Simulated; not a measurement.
# Cs4Si8O2Te2, r2SCAN: a self-consistent calculation at fixed positions

Program: an electronic-structure code (development build), plane waves with its own PAW datasets. The cell is a known structure type with other elements put in, at an estimated volume. It was generated, and needn't be a real material.

## Input

Lengths are in Å, energies in eV and positions fractional. Keys for the starting density, mixing and convergence are left out.

```yaml
crystal:
  lattice:
    - [6.875044, 0.0, 0.0]
    - [3.437522, -7.517057, 0.0]
    - [0.0, 0.0, -7.363742]
  atoms:
    - { symbol: Cs, position: [0.56461, 0.87078, 0.75] }
    - { symbol: Cs, position: [0.43539, 0.12922, 0.25] }
    - { symbol: Si, position: [0.114, 0.2166, 0.9481] }
    - { symbol: Si, position: [0.886, 0.7834, 0.4481] }
    - { symbol: Si, position: [0.3306, 0.7834, 0.0519] }
    - { symbol: Si, position: [0.6694, 0.2166, 0.5519] }
    - { symbol: Si, position: [0.886, 0.7834, 0.0519] }
    - { symbol: Si, position: [0.114, 0.2166, 0.5519] }
    - { symbol: Si, position: [0.6694, 0.2166, 0.9481] }
    - { symbol: Si, position: [0.3306, 0.7834, 0.4481] }
    - { symbol: Cs, position: [0.24244, 0.51512, 0.75] }
    - { symbol: Cs, position: [0.75756, 0.48488, 0.25] }
    - { symbol: O, position: [0.7729, 0.4542, 0.75] }
    - { symbol: O, position: [0.2271, 0.5458, 0.25] }
    - { symbol: Te, position: [0.89406, 0.21188, 0.75] }
    - { symbol: Te, position: [0.10594, 0.78812, 0.25] }
kpoints:
  mp_grid: { grid: [3, 3, 3], shift: [0.0, 0.0, 0.5] }
magnetization:
  spin_polarized: false
scf:
  occupations: { method: fermi_dirac }
  lower_state_search: "off"
hamiltonian:
  pseudopotentials: { kind: paw }
  xc: r2scan
basis:
  ecutwfc: 500
```

## Result

- Free energy: -42949.6997 eV per cell, -2684.3562 eV per atom (its zero depends on the PAW datasets)
- Energy extrapolated to zero smearing: -42949.5620 eV per cell
- Valence electrons: 112
- k-points at the start of the run: 8
- Spin: not polarised

Electrons near each atom are the smooth valence density's integral over a sphere (radii in Å: Cs 1.40, Si 1.40, O 0.95, Te 1.40). The spheres may overlap, only waves up to 11 Å⁻¹ are summed, and the values aren't ionic charges.

| Atom | Electrons |
|---|---|
| Cs 1 | 6.80 |
| Cs 2 | 6.80 |
| Si 3 | 3.52 |
| Si 4 | 3.52 |
| Si 5 | 3.52 |
| Si 6 | 3.52 |
| Si 7 | 3.52 |
| Si 8 | 3.52 |
| Si 9 | 3.52 |
| Si 10 | 3.52 |
| Cs 11 | 6.75 |
| Cs 12 | 6.75 |
| O 13 | 5.72 |
| O 14 | 5.72 |
| Te 15 | 15.73 |
| Te 16 | 15.73 |

Long-wave Fourier components of the smooth valence density, as its integral over the cell times exp(-iG·r), in electrons:

| h k l | d, Å | Re | Im |
|---|---|---|---|
| 0 1 0 | 7.517 | -3.39 | 0.00 |
| 1 0 0 | 6.252 | 14.6 | 0.00 |
| 1 1 0 | 6.252 | 14.6 | 0.00 |
| 0 1 1 | 5.260 | 25.1 | 0.00 |
| 0 1 -1 | 5.260 | -25.1 | 0.00 |
| 1 0 1 | 4.766 | -20.1 | 0.00 |
| 1 0 -1 | 4.766 | 20.1 | 0.00 |
| 1 1 1 | 4.766 | 20.1 | 0.00 |
| 1 1 -1 | 4.766 | -20.1 | 0.00 |
| 1 -1 0 | 4.050 | -19.6 | 0.00 |
| 1 2 0 | 4.050 | -19.6 | 0.00 |
| 0 2 0 | 3.759 | -15.5 | 0.00 |
| 0 0 2 | 3.682 | -37.6 | 0.00 |
| 1 -1 1 | 3.549 | -26.2 | 0.00 |

This state isn't known to be the ground state.
